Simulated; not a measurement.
# PbVO3, r2SCAN: a self-consistent calculation at fixed positions

Program: an electronic-structure code (development build), plane waves with its own PAW datasets. The cell is a known structure type with other elements put in, at an estimated volume. It was generated, and needn't be a real material.

## Input

Lengths are in Å, energies in eV and positions fractional. Keys for the starting density, mixing and convergence are left out.

```yaml
crystal:
  lattice:
    - [3.974808, 0.0, 0.0]
    - [0.0, 3.974808, 0.0]
    - [0.0, 0.0, 3.974808]
  atoms:
    - { symbol: Pb, position: [0.0, 0.0, 0.0] }
    - { symbol: V, position: [0.5, 0.5, 0.5] }
    - { symbol: O, position: [0.0, 0.5, 0.5] }
    - { symbol: O, position: [0.5, 0.0, 0.5] }
    - { symbol: O, position: [0.5, 0.5, 0.0] }
kpoints:
  mp_grid: { grid: [5, 5, 5], shift: [0.0, 0.0, 0.0] }
magnetization:
  spin_polarized: false
scf:
  occupations: { method: fermi_dirac, width: 0.0571 }
  lower_state_search: "off"
hamiltonian:
  pseudopotentials: { kind: paw }
  xc: r2scan
basis:
  ecutwfc: 500
```

## Result

- Free energy: -16545.8959 eV per cell, -3309.1792 eV per atom (its zero depends on the PAW datasets)
- Energy extrapolated to zero smearing: -16545.8756 eV per cell
- Valence electrons: 45
- k-points at the start of the run: 10
- Spin: not polarised

Electrons near each atom are the smooth valence density's integral over a sphere (radii in Å: Pb 1.40, V 1.40, O 0.95). The spheres may overlap, only waves up to 11 Å⁻¹ are summed, and the values aren't ionic charges.

| Atom | Electrons |
|---|---|
| Pb 1 | 11.74 |
| V 2 | 12.83 |
| O 3 | 5.68 |
| O 4 | 5.68 |
| O 5 | 5.68 |

Long-wave Fourier components of the smooth valence density, as the integral over the cell of the density times exp(-iG·r), in electrons:

| h k l | d, Å | Re | Im |
|---|---|---|---|
| 0 0 1 | 3.975 | -5.41 | 0.00 |
| 0 1 0 | 3.975 | -5.41 | 0.00 |
| 1 0 0 | 3.975 | -5.41 | 0.00 |
| 0 1 1 | 2.811 | 10.4 | 0.00 |
| 0 1 -1 | 2.811 | 10.4 | 0.00 |
| 1 0 1 | 2.811 | 10.4 | 0.00 |
| 1 0 -1 | 2.811 | 10.4 | 0.00 |
| 1 1 0 | 2.811 | 10.4 | 0.00 |
| 1 -1 0 | 2.811 | 10.4 | 0.00 |
| 1 1 1 | 2.295 | 9.64 | 0.00 |
| 1 1 -1 | 2.295 | 9.64 | 0.00 |
| 1 -1 1 | 2.295 | 9.64 | 0.00 |
| 1 -1 -1 | 2.295 | 9.64 | 0.00 |
| 0 0 2 | 1.987 | 18.8 | 0.00 |

This state isn't known to be the ground state.
